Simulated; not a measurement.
# Sr2Ni2N4, a composed functional: a self-consistent calculation at fixed positions

Program: an electronic-structure code (development build), plane waves with its own PAW datasets. The cell is a known structure type with other elements put in, at an estimated volume. It was generated, and needn't be a real material.

## Input

Lengths are in Å, energies in eV and positions fractional. Keys for the starting density, mixing and convergence are left out.

```yaml
crystal:
  lattice:
    - [3.573216, 0.0, 0.0]
    - [1.786608, -8.163218, 0.0]
    - [0.0, 0.0, -3.90649]
  atoms:
    - { symbol: Sr, position: [0.331, 0.338, 0.75] }
    - { symbol: Sr, position: [0.669, 0.662, 0.25] }
    - { symbol: Ni, position: [0.061, 0.878, 0.75] }
    - { symbol: Ni, position: [0.939, 0.122, 0.25] }
    - { symbol: "N", position: [0.945, 0.11, 0.75] }
    - { symbol: "N", position: [0.055, 0.89, 0.25] }
    - { symbol: "N", position: [0.181, 0.638, 0.75] }
    - { symbol: "N", position: [0.819, 0.362, 0.25] }
kpoints:
  mp_grid: { grid: [3, 1, 3], shift: [0, 0, 0] }
magnetization:
  spin_polarized: false
scf:
  occupations: { method: fermi_dirac }
hamiltonian:
  pseudopotentials: { kind: paw }
  xc:
    exchange: pbe
    correlation: pbe
    exx: { coeff: 0.378, omega: 0.143 }
total_charge: 1
basis:
  ecutwfc: 420
```

## Result

The hybrid ran on the mesh above. Its free energy and density were then corrected to a 5×3×5 mesh, by adding the change that a PBE run showed between the two meshes.

- Free energy: -20309.7941 eV per cell, -2538.7243 eV per atom (its zero depends on the PAW datasets)
- Valence electrons: 75
- k-points at the start of the run: 4
- Spin: not polarised

Electrons near each atom are the smooth valence density's integral over a sphere (radii in Å: Sr 1.40, Ni 1.38, N 1.02). The spheres may overlap, only waves up to 11 Å⁻¹ are summed, and the values aren't ionic charges.

| Atom | Electrons |
|---|---|
| Sr 1 | 8.15 |
| Sr 2 | 8.15 |
| Ni 3 | 18.16 |
| Ni 4 | 18.16 |
| N 5 | 4.71 |
| N 6 | 4.71 |
| N 7 | 4.59 |
| N 8 | 4.59 |

Long-wave Fourier components of the smooth valence density, as its integral over the cell times exp(-iG·r), in electrons:

| h k l | d, Å | Re | Im |
|---|---|---|---|
| 0 1 0 | 8.163 | 16.6 | 0.00 |
| 0 2 0 | 4.082 | -4.32 | 0.00 |
| 0 1 1 | 3.524 | -11.5 | 0.00 |
| 0 1 -1 | 3.524 | 11.5 | 0.00 |
| 1 0 0 | 3.491 | 31.7 | 0.00 |
| 1 1 0 | 3.491 | 31.7 | 0.00 |
| 1 2 0 | 2.987 | 17.0 | 0.00 |
| 1 -1 0 | 2.987 | 16.9 | 0.00 |
| 0 2 1 | 2.822 | -21.6 | 0.00 |
| 0 2 -1 | 2.822 | 21.6 | 0.00 |
| 0 3 0 | 2.721 | -6.49 | 0.00 |
| 1 0 1 | 2.603 | 19.5 | 0.00 |
| 1 0 -1 | 2.603 | -19.5 | 0.00 |
| 1 1 1 | 2.603 | -19.5 | 0.00 |

A later search on this cell and these settings reached a state 34 meV per atom lower, so the state above isn't the ground state.
